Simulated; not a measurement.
# MoSbCo, PBE0: a self-consistent calculation at fixed positions

Program: an electronic-structure code (development build), plane waves with its own PAW datasets. The cell is a known structure type with other elements put in, then strained and with its atoms displaced. It was generated, and needn't be a real material.

## Input

Lengths are in Å, energies in eV and positions fractional. Keys for the starting density, mixing and convergence are left out.

```yaml
crystal:
  lattice:
    - [0.064416, 3.060595, 3.025819]
    - [2.943217, 0.020775, 3.06946]
    - [2.901931, 3.06295, 0.062061]
  atoms:
    - { symbol: Mo, position: [0.24702, 0.244362, 0.285395], spin: 2.0 }
    - { symbol: Sb, position: [0.493655, 0.479034, 0.554159], spin: 0.0 }
    - { symbol: Co, position: [0.01321, 0.020769, 0.985759], spin: -3.0 }
kpoints:
  mp_grid: { grid: [5, 5, 5], shift: [0, 0, 0] }
magnetization:
  spin_polarized: true
scf:
  occupations: { method: fermi_dirac, width: 0.1002 }
hamiltonian:
  pseudopotentials: { kind: paw }
  xc: pbe0
basis:
  ecutwfc: 420
```

## Result

- Free energy: -16567.9797 eV per cell, -5522.6599 eV per atom (its zero depends on the PAW datasets)
- Energy extrapolated to zero smearing: -16567.9759 eV per cell
- Valence electrons: 46
- k-points at the start of the run: 63
- Spin: collinear
- Total spin moment of the cell: about -1.1 μB

Electrons near each atom are the smooth valence density's integral over a sphere (radii in Å: Mo 1.40, Sb 1.40, Co 1.39). The spheres may overlap, only waves up to 11 Å⁻¹ are summed, and the values aren't ionic charges. The spin moments are the program's own, from other spheres that don't overlap.

| Atom | Electrons | Spin moment, μB |
|---|---|---|
| Mo 1 | 13.10 | 0.61 |
| Sb 2 | 13.54 | -0.01 |
| Co 3 | 16.61 | -1.93 |

Long-wave Fourier components of the smooth valence density, as its integral over the cell times exp(-iG·r), in electrons:

| h k l | d, Å | Re | Im |
|---|---|---|---|
| 1 1 1 | 3.503 | 5.01 | 8.81 |
| 0 1 0 | 3.471 | 3.78 | -11.9 |
| 0 0 1 | 3.405 | 2.09 | -4.02 |
| 1 0 0 | 3.401 | 3.65 | -10.2 |
| 1 0 1 | 3.051 | 13.5 | -0.97 |
| 1 1 0 | 3.015 | 13.3 | -1.58 |
| 0 1 1 | 2.889 | 13.4 | -0.89 |
| 2 1 1 | 2.151 | 21.1 | -3.64 |
| 0 1 -1 | 2.138 | 20.2 | 1.89 |
| 1 2 1 | 2.124 | 20.9 | -3.42 |
| 1 1 2 | 2.106 | 19.8 | -5.17 |
| 1 -1 0 | 2.090 | 20.8 | -0.17 |
| 1 0 -1 | 2.050 | 19.6 | 1.63 |
| 2 1 2 | 1.842 | 2.84 | -2.02 |

This state isn't known to be the ground state.
